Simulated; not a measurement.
# Ba3F7, a composed functional: a self-consistent calculation at fixed positions

Program: an electronic-structure code (development build), plane waves with its own PAW datasets. The system is an isolated atom, molecule or cluster in a periodic box.

## Input

Lengths are in Å, energies in eV and positions fractional. Keys for the starting density, mixing and convergence are left out.

```yaml
crystal:
  lattice:
    - [15.232771, 0.0, 0.0]
    - [0.0, 15.815138, 0.0]
    - [0.0, 0.0, 19.089945]
  atoms:
    - { symbol: Ba, position: [0.525734512, 0.554001636, 0.507700584] }
    - { symbol: F, position: [0.385583661, 0.468067662, 0.522954187] }
    - { symbol: F, position: [0.44876634, 0.527738618, 0.386616496] }
    - { symbol: F, position: [0.579221545, 0.532200196, 0.633433216] }
    - { symbol: F, position: [0.409733506, 0.628614833, 0.588587589] }
    - { symbol: F, position: [0.613021783, 0.43903116, 0.430548723] }
    - { symbol: Ba, position: [0.614416339, 0.383413177, 0.692324538] }
    - { symbol: F, position: [0.530542034, 0.371385167, 0.56622942] }
    - { symbol: Ba, position: [0.55587403, 0.455507063, 0.307675462] }
    - { symbol: F, position: [0.418377628, 0.375553676, 0.32266787] }
kpoints:
  mp_grid: { grid: [1, 1, 1], shift: [0.0, 0.0, 0.0] }
magnetization:
  spin_polarized: false
scf:
  occupations: { method: fermi_dirac }
  lower_state_search: "off"
hamiltonian:
  pseudopotentials: { kind: paw }
  xc: { exchange: r2scan, correlation: pbe }
basis:
  ecutwfc: 500
```

## Result

- Free energy: -23564.5907 eV per cell, -2356.4591 eV per atom (its zero depends on the PAW datasets)
- Energy extrapolated to zero smearing: -23564.4451 eV per cell
- Valence electrons: 79
- k-points at the start of the run: 1
- Spin: not polarised

Electrons near each atom are the smooth valence density's integral over a sphere (radii in Å: Ba 1.40, F 0.96). The spheres may overlap, only waves up to 11 Å⁻¹ are summed, and the values aren't ionic charges.

| Atom | Electrons |
|---|---|
| Ba 1 | 7.33 |
| F 2 | 6.54 |
| F 3 | 6.70 |
| F 4 | 6.70 |
| F 5 | 6.59 |
| F 6 | 6.71 |
| Ba 7 | 7.26 |
| F 8 | 6.63 |
| Ba 9 | 7.35 |
| F 10 | 6.65 |

Long-wave Fourier components of the smooth valence density, as its integral over the cell times exp(-iG·r), in electrons:

| h k l | d, Å | Re | Im |
|---|---|---|---|
| 0 0 1 | 19.090 | -56.0 | -0.97 |
| 0 1 0 | 15.815 | -66.8 | -11.8 |
| 1 0 0 | 15.233 | -67.5 | 4.84 |
| 0 1 1 | 12.179 | 44.0 | 7.30 |
| 0 1 -1 | 12.179 | 51.6 | 2.01 |
| 1 0 1 | 11.907 | 42.5 | 1.16 |
| 1 0 -1 | 11.907 | 53.6 | -2.98 |
| 1 1 0 | 10.971 | 62.9 | 4.80 |
| 1 -1 0 | 10.971 | 51.4 | -14.0 |
| 0 0 2 | 9.545 | 11.6 | -3.32 |
| 1 1 1 | 9.512 | -37.3 | -0.89 |
| 1 1 -1 | 9.512 | -52.3 | -4.27 |
| 1 -1 1 | 9.512 | -36.8 | -3.53 |
| 1 -1 -1 | 9.512 | -37.5 | 13.0 |

This state isn't known to be the ground state.
